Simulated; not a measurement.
# S2Mo, PBE with spin-orbit coupling: a self-consistent calculation at fixed positions

Program: an electronic-structure code (development build), plane waves with its own PAW datasets. The cell is a known structure type with other elements put in, then strained and with its atoms displaced. It was generated, and needn't be a real material.

## Input

Lengths are in Å, energies in eV and positions fractional. Keys for the starting density, mixing and convergence are left out.

```yaml
crystal:
  lattice:
    - [3.155041, -0.006772, -0.004196]
    - [-1.583386, 2.735175, 0.005248]
    - [-1.587714, 0.921126, 6.224391]
  atoms:
    - { symbol: S, position: [0.777258, 0.222444, 0.235498] }
    - { symbol: Mo, position: [0.339411, 0.631606, 0.037983], spin: 2, spin_axis: [-0.24466, 0.14194, 0.95916] }
    - { symbol: S, position: [0.615733, 0.510875, 0.748298] }
kpoints:
  mp_grid: { grid: [7, 7, 3], shift: [0.0, 0.0, 0.0] }
magnetization:
  noncollinear: true
  spin_orbit: true
scf:
  occupations: { method: fermi_dirac, width: 0.0559 }
hamiltonian:
  pseudopotentials: { kind: paw_fr }
  xc: pbe
basis:
  ecutwfc: 420
```

## Result

- Free energy: -6762.1768 eV per cell, -2254.0589 eV per atom (its zero depends on the PAW datasets)
- Energy extrapolated to zero smearing: -6762.1732 eV per cell
- Valence electrons: 26
- k-points at the start of the run: 147
- Spin: spinor wavefunctions, with every site's spin moment under 0.01 μB

Electrons near each atom are the smooth valence density's integral over a sphere (radii in Å: S 1.32, Mo 1.40). The spheres may overlap, only waves up to 11 Å⁻¹ are summed, and the values aren't ionic charges.

| Atom | Electrons |
|---|---|
| S 1 | 6.02 |
| Mo 2 | 13.30 |
| S 3 | 5.26 |

Long-wave Fourier components of the smooth valence density, as its integral over the cell times exp(-iG·r), in electrons:

| h k l | d, Å | Re | Im |
|---|---|---|---|
| 0 0 1 | 6.221 | 12.0 | -2.80 |
| 0 0 2 | 3.111 | 1.64 | -4.25 |
| 1 -1 -1 | 2.710 | -5.61 | 2.37 |
| 0 1 0 | 2.702 | -6.41 | 3.02 |
| 1 0 0 | 2.698 | -4.88 | -2.25 |
| 1 -1 0 | 2.624 | -2.08 | 5.85 |
| 0 1 1 | 2.623 | -5.29 | 3.30 |
| 1 0 -1 | 2.618 | -2.71 | -4.26 |
| 1 -1 -2 | 2.365 | -3.73 | 4.30 |
| 0 1 -1 | 2.355 | -3.13 | 4.73 |
| 1 0 1 | 2.353 | -3.52 | -5.15 |
| 0 1 2 | 2.207 | -0.61 | 6.02 |
| 1 -1 1 | 2.204 | 0.94 | 7.31 |
| 1 0 -2 | 2.203 | 0.04 | -7.03 |

This state isn't known to be the ground state.
